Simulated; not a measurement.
# Gd2Pb6, PBE: a self-consistent calculation at fixed positions

Program: an electronic-structure code (development build), plane waves with its own PAW datasets. The cell matches entry 1523856 of the Crystallography Open Database, at 1.038 times its volume per atom.

## Input

Lengths are in Å, energies in eV and positions fractional. Keys for the starting density, mixing and convergence are left out.

```yaml
crystal:
  lattice:
    - [9.77686512, 0.0, 0.0]
    - [0.0, 4.88843256, 0.0]
    - [0.0, 0.0, 4.88843256]
  atoms:
    - { symbol: Gd, position: [0.0, 0.0, 0.0], spin: 7.0 }
    - { symbol: Gd, position: [0.5, 0.0, 0.0], spin: -7.0 }
    - { symbol: Pb, position: [0.0, 0.5, 0.5] }
    - { symbol: Pb, position: [0.5, 0.5, 0.5] }
    - { symbol: Pb, position: [0.25, 0.0, 0.5] }
    - { symbol: Pb, position: [0.75, 0.0, 0.5] }
    - { symbol: Pb, position: [0.25, 0.5, 0.0] }
    - { symbol: Pb, position: [0.75, 0.5, 0.0] }
kpoints:
  mp_grid: { grid: [2, 4, 4], shift: [0.0, 0.0, 0.0] }
magnetization:
  spin_polarized: true
scf:
  occupations: { method: cold, width: 0.119 }
hamiltonian:
  pseudopotentials: { kind: paw }
  xc: pbe
basis:
  ecutwfc: 420
```

## Result

- Free energy: -90105.5450 eV per cell, -11263.1931 eV per atom (its zero depends on the PAW datasets)
- Energy extrapolated to zero smearing: -90105.5437 eV per cell
- Valence electrons: 120
- k-points at the start of the run: 12
- Spin: collinear
- Total spin moment of the cell: about 0.0 μB

Electrons near each atom are the smooth valence density's integral over a sphere (radii in Å: Gd 1.40, Pb 1.40). The spheres may overlap, only waves up to 11 Å⁻¹ are summed, and the values aren't ionic charges. The spin moments are the program's own, from other spheres that don't overlap.

| Atom | Electrons | Spin moment, μB |
|---|---|---|
| Gd 1 | 15.67 | 6.94 |
| Gd 2 | 15.67 | -6.94 |
| Pb 3 | 12.05 | -0.02 |
| Pb 4 | 12.05 | 0.02 |
| Pb 5 | 12.05 | 0.00 |
| Pb 6 | 12.05 | 0.00 |
| Pb 7 | 12.05 | 0.00 |
| Pb 8 | 12.05 | 0.00 |

Long-wave Fourier components of the smooth valence density, as its integral over the cell times exp(-iG·r), in electrons:

| h k l | d, Å | Re | Im |
|---|---|---|---|
| 0 0 1 | 4.888 | 6.71 | 0.00 |
| 0 1 0 | 4.888 | 6.71 | 0.00 |
| 2 0 0 | 4.888 | 6.71 | 0.00 |
| 0 1 1 | 3.457 | 5.95 | 0.00 |
| 0 1 -1 | 3.457 | 5.95 | 0.00 |
| 2 0 1 | 3.457 | 5.94 | 0.00 |
| 2 0 -1 | 3.457 | 5.94 | 0.00 |
| 2 1 0 | 3.457 | 5.94 | 0.00 |
| 2 -1 0 | 3.457 | 5.94 | 0.00 |
| 2 1 1 | 2.822 | 61.5 | 0.00 |
| 2 1 -1 | 2.822 | 61.5 | 0.00 |
| 2 -1 1 | 2.822 | 61.5 | 0.00 |
| 2 -1 -1 | 2.822 | 61.5 | 0.00 |
| 0 0 2 | 2.444 | 51.9 | 0.00 |

This state isn't known to be the ground state.
